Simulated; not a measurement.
# Ag2C6Rb2, a composed functional: a self-consistent calculation at fixed positions

Program: an electronic-structure code (development build), plane waves with its own PAW datasets. The cell is a known structure type with other elements put in, at an estimated volume. It was generated, and needn't be a real material.

## Input

Lengths are in Å, energies in eV and positions fractional. Keys for the starting density, mixing and convergence are left out.

```yaml
crystal:
  lattice:
    - [-3.071648, 3.071648, 4.092298]
    - [3.071648, -3.071648, 4.092298]
    - [3.071648, 3.071648, -4.092298]
  atoms:
    - { symbol: Ag, position: [0.5, 0.0, 0.5] }
    - { symbol: Ag, position: [0.0, 0.5, 0.5] }
    - { symbol: C, position: [0.75, 0.25, 0.5] }
    - { symbol: C, position: [0.25, 0.75, 0.5] }
    - { symbol: Rb, position: [0.25, 0.25, 0.0] }
    - { symbol: Rb, position: [0.75, 0.75, 0.0] }
    - { symbol: C, position: [0.73, 0.23, 0.96] }
    - { symbol: C, position: [0.23, 0.27, 0.5] }
    - { symbol: C, position: [0.27, 0.77, 0.04] }
    - { symbol: C, position: [0.77, 0.73, 0.5] }
kpoints:
  mp_grid: { grid: [4, 4, 4], shift: [0.5, 0.5, 0.5] }
magnetization:
  spin_polarized: false
scf:
  occupations: { method: fermi_dirac, width: 0.018 }
  lower_state_search: "off"
hamiltonian:
  pseudopotentials: { kind: paw }
  xc: { exchange: r2scan, correlation: pbesol }
basis:
  ecutwfc: 500
```

## Result

- Free energy: -23276.6776 eV per cell, -2327.6678 eV per atom (its zero depends on the PAW datasets)
- Energy extrapolated to zero smearing: -23276.6724 eV per cell
- Valence electrons: 80
- k-points at the start of the run: 11
- Spin: not polarised

Electrons near each atom are the smooth valence density's integral over a sphere (radii in Å: Ag 1.40, C 1.06, Rb 1.40). The spheres may overlap, only waves up to 11 Å⁻¹ are summed, and the values aren't ionic charges.

| Atom | Electrons |
|---|---|
| Ag 1 | 18.78 |
| Ag 2 | 18.78 |
| C 3 | 3.40 |
| C 4 | 3.40 |
| Rb 5 | 7.59 |
| Rb 6 | 7.59 |
| C 7 | 3.32 |
| C 8 | 3.32 |
| C 9 | 3.32 |
| C 10 | 3.32 |

Long-wave Fourier components of the smooth valence density, as its integral over the cell times exp(-iG·r), in electrons:

| h k l | d, Å | Re | Im |
|---|---|---|---|
| 0 0 1 | 4.344 | -24.8 | 0.00 |
| 1 -1 0 | 4.344 | -24.8 | 0.00 |
| 1 1 -1 | 4.092 | 24.1 | 0.00 |
| 1 -1 1 | 3.072 | 29.7 | 0.00 |
| 1 -1 -1 | 3.072 | 29.7 | 0.00 |
| 0 2 -1 | 2.979 | -28.8 | 0.00 |
| 1 1 0 | 2.979 | -28.8 | 0.00 |
| 1 1 -2 | 2.979 | -28.8 | 0.00 |
| 2 0 -1 | 2.979 | -28.8 | 0.00 |
| 0 1 -2 | 2.604 | -1.78 | 0.00 |
| 1 0 1 | 2.604 | -1.78 | 0.00 |
| 1 0 -2 | 2.604 | 1.78 | 0.00 |
| 1 -2 0 | 2.604 | -1.78 | 0.00 |
| 1 -2 1 | 2.604 | 1.78 | 0.00 |

This state isn't known to be the ground state.
